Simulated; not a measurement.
# Si4La4Te4, r2SCAN: a self-consistent calculation at fixed positions

Program: an electronic-structure code (development build), plane waves with its own PAW datasets. The cell is a known structure type with other elements put in, at an estimated volume. It was generated, and needn't be a real material.

## Input

Lengths are in Å, energies in eV and positions fractional. Keys for the starting density, mixing and convergence are left out.

```yaml
crystal:
  lattice:
    - [18.401561, 0.0, 0.0]
    - [0.0, 4.205983, 0.0]
    - [0.0, 0.0, 4.219513]
  atoms:
    - { symbol: Si, position: [0.50068, 0.75, 0.2341] }
    - { symbol: Si, position: [0.99932, 0.25, 0.7341] }
    - { symbol: Si, position: [0.00068, 0.75, 0.2659] }
    - { symbol: Si, position: [0.49932, 0.25, 0.7659] }
    - { symbol: La, position: [0.36143, 0.25, 0.2639] }
    - { symbol: La, position: [0.13857, 0.75, 0.7639] }
    - { symbol: La, position: [0.86143, 0.25, 0.2361] }
    - { symbol: La, position: [0.63857, 0.75, 0.7361] }
    - { symbol: Te, position: [0.18658, 0.25, 0.2639] }
    - { symbol: Te, position: [0.31342, 0.75, 0.7639] }
    - { symbol: Te, position: [0.68658, 0.25, 0.2361] }
    - { symbol: Te, position: [0.81342, 0.75, 0.7361] }
kpoints:
  mp_grid: { grid: [1, 4, 4], shift: [0.0, 0.0, 0.0] }
magnetization:
  spin_polarized: false
scf:
  occupations: { method: fermi_dirac }
  lower_state_search: "off"
hamiltonian:
  pseudopotentials: { kind: paw }
  xc: r2scan
basis:
  ecutwfc: 500
```

## Result

- Free energy: -55604.5930 eV per cell, -4633.7161 eV per atom (its zero depends on the PAW datasets)
- Energy extrapolated to zero smearing: -55604.4485 eV per cell
- Valence electrons: 124
- k-points at the start of the run: 9
- Spin: not polarised

Electrons near each atom are the smooth valence density's integral over a sphere (radii in Å: Si 1.40, La 1.40, Te 1.40). The spheres may overlap, only waves up to 11 Å⁻¹ are summed, and the values aren't ionic charges.

| Atom | Electrons |
|---|---|
| Si 1 | 2.91 |
| Si 2 | 2.91 |
| Si 3 | 2.91 |
| Si 4 | 2.91 |
| La 5 | 8.24 |
| La 6 | 8.24 |
| La 7 | 8.24 |
| La 8 | 8.24 |
| Te 9 | 14.33 |
| Te 10 | 14.33 |
| Te 11 | 14.33 |
| Te 12 | 14.33 |

Long-wave Fourier components of the smooth valence density, as its integral over the cell times exp(-iG·r), in electrons:

| h k l | d, Å | Re | Im |
|---|---|---|---|
| 2 0 0 | 9.201 | -34.4 | 0.00 |
| 4 0 0 | 4.600 | -17.7 | 0.00 |
| 1 0 1 | 4.113 | -1.07 | 0.00 |
| 1 0 -1 | 4.113 | -1.07 | 0.00 |
| 2 0 1 | 3.835 | -10.3 | 0.00 |
| 2 0 -1 | 3.835 | 10.3 | 0.00 |
| 2 1 0 | 3.825 | -10.3 | 0.00 |
| 2 -1 0 | 3.825 | 10.3 | 0.00 |
| 3 0 1 | 3.476 | 1.35 | 0.00 |
| 3 0 -1 | 3.476 | 1.35 | 0.00 |
| 4 0 1 | 3.110 | 33.0 | 0.00 |
| 4 0 -1 | 3.110 | -33.0 | 0.00 |
| 4 1 0 | 3.104 | 33.3 | 0.00 |
| 4 -1 0 | 3.104 | -33.3 | 0.00 |

This state isn't known to be the ground state.
